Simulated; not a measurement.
# ZrK2B2Br6, PBE: a self-consistent calculation at fixed positions

Program: an electronic-structure code (development build), plane waves with its own PAW datasets. The cell is a known structure type with other elements put in, at an estimated volume. It was generated, and needn't be a real material.

## Input

Lengths are in Å, energies in eV and positions fractional. Keys for the starting density, mixing and convergence are left out.

```yaml
crystal:
  lattice:
    - [3.284349, 5.688656, 0.0]
    - [-3.284349, 5.688656, 0.0]
    - [0.0, -3.792437, 7.260419]
  atoms:
    - { symbol: Zr, position: [0.0, 0.0, 0.0] }
    - { symbol: K, position: [0.20963, 0.20963, 0.62889] }
    - { symbol: K, position: [0.79037, 0.79037, 0.37111] }
    - { symbol: B, position: [0.4033, 0.4034, 0.21] }
    - { symbol: B, position: [0.5967, 0.5966, 0.79] }
    - { symbol: Br, position: [0.25359, 0.25359, 0.21267] }
    - { symbol: Br, position: [0.70549, 0.25359, 0.21267] }
    - { symbol: Br, position: [0.25359, 0.70549, 0.21267] }
    - { symbol: Br, position: [0.29451, 0.74641, 0.78733] }
    - { symbol: Br, position: [0.74641, 0.74641, 0.78733] }
    - { symbol: Br, position: [0.74641, 0.29451, 0.78733] }
kpoints:
  mp_grid: { grid: [3, 3, 3], shift: [0.0, 0.0, 0.0] }
magnetization:
  spin_polarized: false
scf:
  occupations: { method: fermi_dirac }
  lower_state_search: "off"
hamiltonian:
  pseudopotentials: { kind: paw }
  xc: pbe
basis:
  ecutwfc: 420
```

## Result

- Free energy: -24265.0290 eV per cell, -2205.9117 eV per atom (its zero depends on the PAW datasets)
- Energy extrapolated to zero smearing: -24264.9158 eV per cell
- Valence electrons: 78
- k-points at the start of the run: 10
- Spin: not polarised

Electrons near each atom are the smooth valence density's integral over a sphere (radii in Å: Zr 1.40, K 1.40, B 1.15, Br 1.40). The spheres may overlap, only waves up to 11 Å⁻¹ are summed, and the values aren't ionic charges.

| Atom | Electrons |
|---|---|
| Zr 1 | 10.51 |
| K 2 | 7.82 |
| K 3 | 7.82 |
| B 4 | 4.27 |
| B 5 | 4.27 |
| Br 6 | 6.61 |
| Br 7 | 6.61 |
| Br 8 | 6.61 |
| Br 9 | 6.61 |
| Br 10 | 6.61 |
| Br 11 | 6.61 |

Long-wave Fourier components of the smooth valence density, as its integral over the cell times exp(-iG·r), in electrons:

| h k l | d, Å | Re | Im |
|---|---|---|---|
| 0 0 1 | 7.260 | 9.30 | 0.00 |
| 0 1 0 | 5.504 | 5.75 | 0.00 |
| 1 1 -1 | 5.504 | 5.76 | 0.00 |
| 1 0 0 | 5.504 | 5.76 | 0.00 |
| 0 1 -1 | 5.042 | 8.18 | 0.00 |
| 1 0 -1 | 5.042 | 8.19 | 0.00 |
| 1 1 0 | 5.042 | 8.19 | 0.00 |
| 0 1 1 | 3.934 | 2.34 | 0.00 |
| 1 0 1 | 3.934 | 2.34 | 0.00 |
| 1 1 -2 | 3.934 | 2.34 | 0.00 |
| 0 0 2 | 3.630 | -16.5 | 0.00 |
| 0 1 -2 | 3.459 | 26.4 | 0.00 |
| 1 1 1 | 3.459 | 26.4 | 0.00 |
| 1 0 -2 | 3.459 | 26.4 | 0.00 |

This state isn't known to be the ground state.
